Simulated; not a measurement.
# EuF2Si2Y2Au2, revPBE: a self-consistent calculation at fixed positions

Program: an electronic-structure code (development build), plane waves with its own PAW datasets. The cell is a stack of two films. It was generated, and needn't be a real material.

## Input

Lengths are in Å, energies in eV and positions fractional. Keys for the starting density, mixing and convergence are left out.

```yaml
crystal:
  lattice:
    - [4.208851, 0.072006, -0.019271]
    - [-2.166784, -3.746872, 0.083217]
    - [-0.053608, -0.236353, 11.901112]
  atoms:
    - { symbol: Eu, position: [0.122123, 0.066353, 0.135162] }
    - { symbol: F, position: [0.783273, 0.391652, 0.20598] }
    - { symbol: F, position: [0.436113, 0.714606, 0.066254] }
    - { symbol: Si, position: [0.870468, 0.997407, 0.405851] }
    - { symbol: Si, position: [0.200961, 0.661411, 0.734461] }
    - { symbol: "Y", position: [0.537213, 0.328068, 0.551532] }
    - { symbol: "Y", position: [0.534662, 0.336291, 0.887727] }
    - { symbol: Au, position: [0.864002, 0.990943, 0.71006] }
    - { symbol: Au, position: [0.200491, 0.67765, 0.367706] }
kpoints:
  mp_grid: { grid: [5, 5, 2], shift: [0.5, 0.5, 0.0] }
magnetization:
  spin_polarized: false
scf:
  occupations: { method: fermi_dirac }
  lower_state_search: "off"
hamiltonian:
  pseudopotentials: { kind: paw }
  xc: revpbe
basis:
  ecutwfc: 420
```

## Result

- Free energy: -45695.8472 eV per cell, -5077.3164 eV per atom (its zero depends on the PAW datasets)
- Energy extrapolated to zero smearing: -45695.3773 eV per cell
- Valence electrons: 99
- k-points at the start of the run: 26
- Spin: not polarised

Electrons near each atom are the smooth valence density's integral over a sphere (radii in Å: Eu 1.40, F 0.96, Si 1.40, Y 1.40, Au 1.40). The spheres may overlap, only waves up to 11 Å⁻¹ are summed, and the values aren't ionic charges.

| Atom | Electrons |
|---|---|
| Eu 1 | 14.68 |
| F 2 | 6.68 |
| F 3 | 6.68 |
| Si 4 | 3.45 |
| Si 5 | 3.56 |
| Y 6 | 8.82 |
| Y 7 | 8.79 |
| Au 8 | 18.10 |
| Au 9 | 17.96 |

Long-wave Fourier components of the smooth valence density, as its integral over the cell times exp(-iG·r), in electrons:

| h k l | d, Å | Re | Im |
|---|---|---|---|
| 0 0 1 | 11.894 | -3.49 | -5.72 |
| 0 0 2 | 5.947 | -12.6 | -8.26 |
| 0 0 3 | 3.965 | 2.11 | -19.5 |
| 1 -1 0 | 3.713 | 4.27 | -0.66 |
| 0 1 0 | 3.707 | 6.60 | 0.89 |
| 1 0 0 | 3.607 | 6.24 | -4.55 |
| 0 1 1 | 3.579 | 11.3 | 3.85 |
| 1 -1 -1 | 3.572 | 16.5 | -17.0 |
| 1 -1 1 | 3.518 | 4.41 | 13.8 |
| 0 1 -1 | 3.500 | -3.29 | -15.6 |
| 1 0 1 | 3.464 | -23.0 | -5.99 |
| 1 0 -1 | 3.440 | 15.0 | 4.36 |
| 0 1 2 | 3.203 | -20.6 | -17.4 |
| 1 -1 -2 | 3.188 | -4.01 | 15.1 |

This state isn't known to be the ground state.
